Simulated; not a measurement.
# YbTe, PBE +U: a self-consistent calculation at fixed positions

Program: an electronic-structure code (development build), plane waves with its own PAW datasets. The cell is strained, with displaced atoms. It was generated, and needn't be a real material.

## Input

Lengths are in Å, energies in eV and positions fractional. Keys for the starting density, mixing and convergence are left out.

```yaml
crystal:
  lattice:
    - [0.005766, 3.114791, 3.121778]
    - [3.19776, -0.015296, 3.142841]
    - [3.200161, 3.138254, -0.017697]
  atoms:
    - { symbol: Yb, position: [0.977621, 0.013313, 0.006879] }
    - { symbol: Te, position: [0.495381, 0.514936, 0.493328] }
kpoints:
  mp_grid: { grid: [5, 5, 5], shift: [0.5, 0.5, 0.0] }
magnetization:
  spin_polarized: true
scf:
  occupations: { method: fermi_dirac }
hamiltonian:
  pseudopotentials: { kind: paw }
  xc: pbe
  hubbard:
    projectors: all-electron-ortho-atomic
    sites: [{ species: Yb, l: f, u_eff: 3.8 }]
basis:
  ecutwfc: 420
```

## Result

- Free energy: -20777.8410 eV per cell, -10388.9205 eV per atom (its zero depends on the PAW datasets)
- Energy extrapolated to zero smearing: -20777.8396 eV per cell
- Valence electrons: 40
- k-points at the start of the run: 63
- Spin: collinear, with every site's spin moment under 0.01 μB

Electrons near each atom are the smooth valence density's integral over a sphere (radii in Å: Yb 1.40, Te 1.40). The spheres may overlap, only waves up to 11 Å⁻¹ are summed, and the values aren't ionic charges.

| Atom | Electrons |
|---|---|
| Yb 1 | 22.07 |
| Te 2 | 14.27 |

Eigenvalues of the Hubbard occupation matrices (spin up; spin down):

- Yb 1 4f: 0.99 0.99 0.99 1.00 1.00 1.00 1.00; 0.99 0.99 0.99 1.00 1.00 1.00 1.00

Long-wave Fourier components of the smooth valence density, as the integral over the cell of the density times exp(-iG·r), in electrons:

| h k l | d, Å | Re | Im |
|---|---|---|---|
| 0 0 1 | 3.662 | 7.23 | -1.26 |
| 0 1 0 | 3.658 | 7.23 | -0.49 |
| 1 1 1 | 3.634 | 7.24 | 0.51 |
| 1 0 0 | 3.626 | 7.06 | 2.24 |
| 0 1 1 | 3.196 | 26.9 | -2.68 |
| 1 1 0 | 3.141 | 26.7 | 0.33 |
| 1 0 1 | 3.134 | 26.6 | 2.34 |
| 1 2 1 | 2.241 | 20.2 | -1.74 |
| 1 1 2 | 2.241 | 20.3 | -0.27 |
| 1 0 -1 | 2.239 | 20.1 | 2.37 |
| 1 -1 0 | 2.235 | 19.9 | 3.82 |
| 0 1 -1 | 2.232 | 20.2 | -1.47 |
| 2 1 1 | 2.205 | 19.8 | 2.08 |
| 0 1 2 | 1.924 | 5.76 | -1.90 |

This state isn't known to be the ground state.
